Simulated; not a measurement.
# Lu2I2O2Ir, PBE +U with spin-orbit coupling: a self-consistent calculation at fixed positions

Program: an electronic-structure code (development build), plane waves with its own PAW datasets. The cell is a crystal's, with a point defect. It was generated, and needn't be a real material.

## Input

Lengths are in Å, energies in eV and positions fractional. Keys for the starting density, mixing and convergence are left out.

```yaml
crystal:
  lattice:
    - [3.996122, 0.005571, 0.153328]
    - [0.005571, 4.057569, -0.07911]
    - [0.365149, -0.188401, 9.178643]
  atoms:
    - { symbol: Lu, position: [0.740149, 0.768764, 0.387835] }
    - { symbol: Lu, position: [0.221318, 0.297114, 0.610715] }
    - { symbol: I, position: [0.239233, 0.26339, 0.1886] }
    - { symbol: I, position: [0.733531, 0.786531, 0.828042] }
    - { symbol: O, position: [0.747492, 0.262066, 0.489557] }
    - { symbol: O, position: [0.237527, 0.735057, 0.507064] }
    - { symbol: Ir, position: [0.574798, 0.697458, 0.049929], spin: 1, spin_axis: [0.03974, -0.02051, 0.999] }
kpoints:
  mp_grid: { grid: [5, 5, 2], shift: [0.0, 0.0, 0.0] }
magnetization:
  noncollinear: true
  spin_orbit: true
scf:
  occupations: { method: fermi_dirac, width: 0.0201 }
hamiltonian:
  pseudopotentials: { kind: paw_fr }
  xc: pbe
  hubbard:
    projectors: all-electron-ortho-atomic
    sites: [{ species: Ir, l: d, u_eff: 2.76 }]
basis:
  ecutwfc: 420
```

## Result

- Free energy: -57635.9171 eV per cell, -8233.7024 eV per atom (its zero depends on the PAW datasets)
- Energy extrapolated to zero smearing: -57635.9171 eV per cell
- Valence electrons: 113
- k-points at the start of the run: 50
- Spin: spinor wavefunctions
- Total spin moment of the cell: about (-0.2, 0.5, 0.1) μB

Electrons near each atom are the smooth valence density's integral over a sphere (radii in Å: Lu 1.40, I 1.40, O 0.95, Ir 1.40). The spheres may overlap, only waves up to 11 Å⁻¹ are summed, and the values aren't ionic charges. The spin moments are the program's own, under a smooth weight round each atom that overlaps its neighbours', so an atom can show some of a neighbour's spin and they needn't add up to the total.

| Atom | Electrons | Spin moment (x, y, z), μB |
|---|---|---|
| Lu 1 | 22.93 | 0.00, 0.00, 0.00 |
| Lu 2 | 22.95 | 0.00, 0.00, 0.00 |
| I 3 | 15.21 | -0.01, 0.03, 0.01 |
| I 4 | 15.63 | -0.01, 0.01, 0.00 |
| O 5 | 5.73 | 0.00, 0.00, 0.00 |
| O 6 | 5.75 | 0.00, 0.00, 0.00 |
| Ir 7 | 16.39 | -0.15, 0.28, 0.09 |

Eigenvalues of the Hubbard occupation matrices (spin and orbital together):

- Ir 7 5d: 0.16 0.85 0.86 0.89 0.90 0.94 0.94 0.96 0.97 0.97

Long-wave Fourier components of the smooth valence density, as its integral over the cell times exp(-iG·r), in electrons:

| h k l | d, Å | Re | Im |
|---|---|---|---|
| 0 0 1 | 9.152 | -19.1 | -5.94 |
| 0 0 2 | 4.576 | 11.8 | -5.79 |
| 0 1 0 | 4.055 | -6.66 | 12.4 |
| 1 0 0 | 3.987 | -8.91 | 5.98 |
| 1 0 1 | 3.764 | -7.29 | 10.7 |
| 0 1 -1 | 3.764 | -5.07 | 12.0 |
| 0 1 1 | 3.654 | 6.40 | 10.7 |
| 1 0 -1 | 3.555 | -17.4 | 1.61 |
| 1 0 2 | 3.130 | -55.2 | 4.92 |
| 0 1 -2 | 3.097 | 37.6 | -2.04 |
| 0 0 3 | 3.051 | -5.04 | -5.16 |
| 0 1 2 | 2.976 | -46.0 | 20.4 |
| 1 0 -2 | 2.896 | 39.8 | 5.11 |
| 1 1 0 | 2.850 | -45.0 | -4.73 |

This state isn't known to be the ground state.
